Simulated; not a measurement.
# LaB2, PBE: a self-consistent calculation at fixed positions

Program: an electronic-structure code (development build), plane waves with its own PAW datasets. The cell is a known structure type with other elements put in, then strained and with its atoms displaced. It was generated, and needn't be a real material.

## Input

Lengths are in Å, energies in eV and positions fractional. Keys for the starting density, mixing and convergence are left out.

```yaml
crystal:
  lattice:
    - [1.823995, 3.11587, -0.03289]
    - [-1.772148, 3.085936, 0.090451]
    - [-0.131752, 0.035499, 3.837284]
  atoms:
    - { symbol: La, position: [0.000163, 0.993159, 0.008505] }
    - { symbol: B, position: [0.325289, 0.337035, 0.50506] }
    - { symbol: B, position: [0.649629, 0.687965, 0.503793] }
kpoints:
  mp_grid: { grid: [6, 6, 5], shift: [0.0, 0.0, 0.0] }
magnetization:
  spin_polarized: false
scf:
  occupations: { method: fermi_dirac }
  lower_state_search: "off"
hamiltonian:
  pseudopotentials: { kind: paw }
  xc: pbe
basis:
  ecutwfc: 420
```

## Result

- Free energy: -6561.9525 eV per cell, -2187.3175 eV per atom (its zero depends on the PAW datasets)
- Energy extrapolated to zero smearing: -6561.9318 eV per cell
- Valence electrons: 17
- k-points at the start of the run: 92
- Spin: not polarised

Electrons near each atom are the smooth valence density's integral over a sphere (radii in Å: La 1.40, B 1.15). The spheres may overlap, only waves up to 11 Å⁻¹ are summed, and the values aren't ionic charges.

| Atom | Electrons |
|---|---|
| La 1 | 8.43 |
| B 2 | 2.69 |
| B 3 | 2.69 |

Long-wave Fourier components of the smooth valence density, as its integral over the cell times exp(-iG·r), in electrons:

| h k l | d, Å | Re | Im |
|---|---|---|---|
| 0 0 1 | 3.830 | 2.02 | -0.21 |
| 1 0 0 | 3.130 | 2.75 | -0.13 |
| 1 1 0 | 3.100 | 2.71 | 0.18 |
| 0 1 0 | 3.083 | 2.90 | 0.29 |
| 0 1 1 | 2.486 | 3.61 | -0.12 |
| 1 0 -1 | 2.486 | 3.73 | 0.25 |
| 1 1 1 | 2.433 | 3.53 | -0.06 |
| 1 1 -1 | 2.387 | 3.36 | 0.26 |
| 1 0 1 | 2.366 | 3.29 | -0.08 |
| 0 1 -1 | 2.325 | 3.00 | 0.17 |
| 0 0 2 | 1.915 | 1.77 | -0.15 |
| 2 1 0 | 1.805 | 1.33 | 0.07 |
| 1 -1 0 | 1.795 | 1.25 | 0.04 |
| 1 2 0 | 1.778 | 1.17 | 0.03 |

This state isn't known to be the ground state.
